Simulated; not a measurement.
# ZrS2Rb, r2SCAN: a self-consistent calculation at fixed positions

Program: an electronic-structure code (development build), plane waves with its own PAW datasets. The cell is a known structure type with other elements put in, then strained and with its atoms displaced. It was generated, and needn't be a real material.

## Input

Lengths are in Å, energies in eV and positions fractional. Keys for the starting density, mixing and convergence are left out.

```yaml
crystal:
  lattice:
    - [4.104735, -0.024098, -0.111487]
    - [-2.073237, 3.596976, 0.083339]
    - [-2.260913, 1.264641, 7.466398]
  atoms:
    - { symbol: Zr, position: [0.49394, 0.501836, 0.496737] }
    - { symbol: S, position: [0.237495, 0.752604, 0.704057] }
    - { symbol: S, position: [0.75183, 0.210444, 0.305679] }
    - { symbol: Rb, position: [0.998758, 0.994123, 0.006065] }
kpoints:
  mp_grid: { grid: [5, 5, 3], shift: [0.0, 0.5, 0.5] }
magnetization:
  spin_polarized: false
scf:
  occupations: { method: fermi_dirac }
  lower_state_search: "off"
hamiltonian:
  pseudopotentials: { kind: paw }
  xc: r2scan
basis:
  ecutwfc: 500
```

## Result

- Free energy: -9290.8716 eV per cell, -2322.7179 eV per atom (its zero depends on the PAW datasets)
- Energy extrapolated to zero smearing: -9290.8231 eV per cell
- Valence electrons: 33
- k-points at the start of the run: 38
- Spin: not polarised

Electrons near each atom are the smooth valence density's integral over a sphere (radii in Å: Zr 1.40, S 1.32, Rb 1.40). The spheres may overlap, only waves up to 11 Å⁻¹ are summed, and the values aren't ionic charges.

| Atom | Electrons |
|---|---|
| Zr 1 | 9.68 |
| S 2 | 5.32 |
| S 3 | 5.36 |
| Rb 4 | 7.50 |

Long-wave Fourier components of the smooth valence density, as its integral over the cell times exp(-iG·r), in electrons:

| h k l | d, Å | Re | Im |
|---|---|---|---|
| 0 0 1 | 7.393 | -6.02 | -0.38 |
| 0 0 2 | 3.696 | 6.49 | 0.24 |
| 1 -1 -1 | 3.561 | -0.86 | -0.21 |
| 0 1 0 | 3.530 | -0.93 | 0.38 |
| 1 0 0 | 3.477 | -1.50 | -0.21 |
| 0 1 1 | 3.426 | 5.11 | -0.51 |
| 1 0 -1 | 3.413 | 5.23 | -0.07 |
| 1 -1 0 | 3.350 | 5.06 | 0.72 |
| 1 -1 -2 | 3.083 | 15.3 | 0.15 |
| 0 1 -1 | 2.990 | 14.6 | 0.82 |
| 1 0 1 | 2.933 | 14.5 | 0.23 |
| 1 0 -2 | 2.823 | 1.04 | 0.59 |
| 0 1 2 | 2.809 | 0.70 | -0.17 |
| 1 -1 1 | 2.712 | 0.53 | -0.85 |

This state isn't known to be the ground state.
